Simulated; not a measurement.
# Cd4Se4W4Cl4, r2SCAN: a self-consistent calculation at fixed positions

Program: an electronic-structure code (development build), plane waves with its own PAW datasets. The cell is a known structure type with other elements put in, at an estimated volume. It was generated, and needn't be a real material.

## Input

Lengths are in Å, energies in eV and positions fractional. Keys for the starting density, mixing and convergence are left out.

```yaml
crystal:
  lattice:
    - [6.959865, 0.0, 0.0]
    - [0.0, 12.784508, 0.0]
    - [0.0, 0.0, 4.26207]
  atoms:
    - { symbol: Cd, position: [0.10824, 0.2606, 0.0] }
    - { symbol: Cd, position: [0.89176, 0.7394, 0.0] }
    - { symbol: Cd, position: [0.60824, 0.2394, 0.0] }
    - { symbol: Cd, position: [0.39176, 0.7606, 0.0] }
    - { symbol: Se, position: [0.3394, 0.1118, 0.0] }
    - { symbol: Se, position: [0.6606, 0.8882, 0.0] }
    - { symbol: Se, position: [0.8394, 0.3882, 0.0] }
    - { symbol: Se, position: [0.1606, 0.6118, 0.0] }
    - { symbol: W, position: [0.2445, 0.0461, 0.5] }
    - { symbol: W, position: [0.7555, 0.9539, 0.5] }
    - { symbol: W, position: [0.7445, 0.4539, 0.5] }
    - { symbol: W, position: [0.2555, 0.5461, 0.5] }
    - { symbol: Cl, position: [0.3545, 0.3767, 0.5] }
    - { symbol: Cl, position: [0.6455, 0.6233, 0.5] }
    - { symbol: Cl, position: [0.8545, 0.1233, 0.5] }
    - { symbol: Cl, position: [0.1455, 0.8767, 0.5] }
kpoints:
  mp_grid: { grid: [3, 2, 4], shift: [0.0, 0.5, 0.5] }
magnetization:
  spin_polarized: false
scf:
  occupations: { method: fermi_dirac, width: 0.0126 }
  lower_state_search: "off"
hamiltonian:
  pseudopotentials: { kind: paw }
  xc: r2scan
basis:
  ecutwfc: 500
```

## Result

- Free energy: -100897.6651 eV per cell, -6306.1041 eV per atom (its zero depends on the PAW datasets)
- Energy extrapolated to zero smearing: -100897.6593 eV per cell
- Valence electrons: 228
- k-points at the start of the run: 4
- Spin: not polarised

Electrons near each atom are the smooth valence density's integral over a sphere (radii in Å: Cd 1.40, Se 1.40, W 1.40, Cl 1.28). The spheres may overlap, only waves up to 11 Å⁻¹ are summed, and the values aren't ionic charges.

| Atom | Electrons |
|---|---|
| Cd 1 | 18.78 |
| Cd 2 | 18.78 |
| Cd 3 | 18.78 |
| Cd 4 | 18.78 |
| Se 5 | 15.51 |
| Se 6 | 15.51 |
| Se 7 | 15.51 |
| Se 8 | 15.51 |
| W 9 | 12.47 |
| W 10 | 12.47 |
| W 11 | 12.47 |
| W 12 | 12.47 |
| Cl 13 | 6.32 |
| Cl 14 | 6.32 |
| Cl 15 | 6.32 |
| Cl 16 | 6.32 |

Long-wave Fourier components of the smooth valence density, as its integral over the cell times exp(-iG·r), in electrons:

| h k l | d, Å | Re | Im |
|---|---|---|---|
| 0 2 0 | 6.392 | -21.2 | 0.00 |
| 1 1 0 | 6.113 | -15.4 | 0.00 |
| 1 -1 0 | 6.113 | -15.4 | 0.00 |
| 1 2 0 | 4.708 | -45.8 | 0.00 |
| 1 -2 0 | 4.708 | 45.8 | 0.00 |
| 0 0 1 | 4.262 | 56.8 | 0.00 |
| 1 3 0 | 3.634 | 15.8 | 0.00 |
| 1 -3 0 | 3.634 | 15.8 | 0.00 |
| 0 2 1 | 3.546 | -80.2 | 0.00 |
| 0 2 -1 | 3.546 | -80.2 | 0.00 |
| 1 1 1 | 3.496 | -30.5 | 0.00 |
| 1 1 -1 | 3.496 | -30.5 | 0.00 |
| 1 -1 1 | 3.496 | -30.5 | 0.00 |
| 1 -1 -1 | 3.496 | -30.5 | 0.00 |

This state isn't known to be the ground state.
